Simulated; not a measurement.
# Te7Cu2Na2, PBE: a self-consistent calculation at fixed positions

Program: an electronic-structure code (development build), plane waves with its own PAW datasets. The cell is a known structure type with other elements put in, then strained and with its atoms displaced. It was generated, and needn't be a real material.

## Input

Lengths are in Å, energies in eV and positions fractional. Keys for the starting density, mixing and convergence are left out.

```yaml
crystal:
  lattice:
    - [3.605565, 5.478837, 0.002361]
    - [3.617462, -5.486662, -0.007937]
    - [3.031492, -0.009731, -6.880943]
  atoms:
    - { symbol: Te, position: [0.962951, 0.952162, 0.982979] }
    - { symbol: Cu, position: [0.642684, 0.30843, 0.982929] }
    - { symbol: Cu, position: [0.367493, 0.690835, 0.934711] }
    - { symbol: Na, position: [0.185223, 0.823786, 0.507329] }
    - { symbol: Na, position: [0.825307, 0.205054, 0.489311] }
    - { symbol: Te, position: [0.351098, 0.072152, 0.773951] }
    - { symbol: Te, position: [0.92663, 0.644948, 0.257056] }
    - { symbol: Te, position: [0.620287, 0.941784, 0.204411] }
    - { symbol: Te, position: [0.041283, 0.337371, 0.758019] }
    - { symbol: Te, position: [0.734243, 0.705594, 0.852196] }
    - { symbol: Te, position: [0.223451, 0.280707, 0.162172] }
kpoints:
  mp_grid: { grid: [3, 3, 3], shift: [0.5, 0.5, 0.0] }
magnetization:
  spin_polarized: false
scf:
  occupations: { method: fermi_dirac }
  lower_state_search: "off"
hamiltonian:
  pseudopotentials: { kind: paw }
  xc: pbe
basis:
  ecutwfc: 420
```

## Result

- Free energy: -65074.4479 eV per cell, -5915.8589 eV per atom (its zero depends on the PAW datasets)
- Energy extrapolated to zero smearing: -65074.3738 eV per cell
- Valence electrons: 168
- k-points at the start of the run: 14
- Spin: not polarised

Electrons near each atom are the smooth valence density's integral over a sphere (radii in Å: Te 1.40, Cu 1.40, Na 1.40). The spheres may overlap, only waves up to 11 Å⁻¹ are summed, and the values aren't ionic charges.

| Atom | Electrons |
|---|---|
| Te 1 | 15.15 |
| Cu 2 | 18.72 |
| Cu 3 | 18.71 |
| Na 4 | 8.36 |
| Na 5 | 8.43 |
| Te 6 | 14.44 |
| Te 7 | 14.35 |
| Te 8 | 14.36 |
| Te 9 | 14.34 |
| Te 10 | 14.65 |
| Te 11 | 14.20 |

Long-wave Fourier components of the smooth valence density, as its integral over the cell times exp(-iG·r), in electrons:

| h k l | d, Å | Re | Im |
|---|---|---|---|
| 0 0 1 | 6.879 | 53.9 | 9.96 |
| 0 1 0 | 5.663 | 8.98 | 1.12 |
| 1 0 0 | 5.657 | 5.36 | 4.56 |
| 1 -1 0 | 5.483 | -3.33 | -0.02 |
| 0 1 1 | 5.384 | 1.40 | 1.89 |
| 1 0 1 | 5.371 | -7.89 | 1.45 |
| 1 -1 -1 | 4.291 | 17.6 | 3.28 |
| 1 -1 1 | 4.284 | 18.4 | 1.78 |
| 1 0 -1 | 3.777 | -27.7 | 10.3 |
| 0 1 -1 | 3.776 | -7.85 | 4.12 |
| 1 1 1 | 3.599 | 33.0 | 15.7 |
| 0 1 2 | 3.534 | -20.4 | -5.91 |
| 1 0 2 | 3.528 | -17.7 | 2.13 |
| 0 0 2 | 3.439 | 2.07 | 17.1 |

This state isn't known to be the ground state.
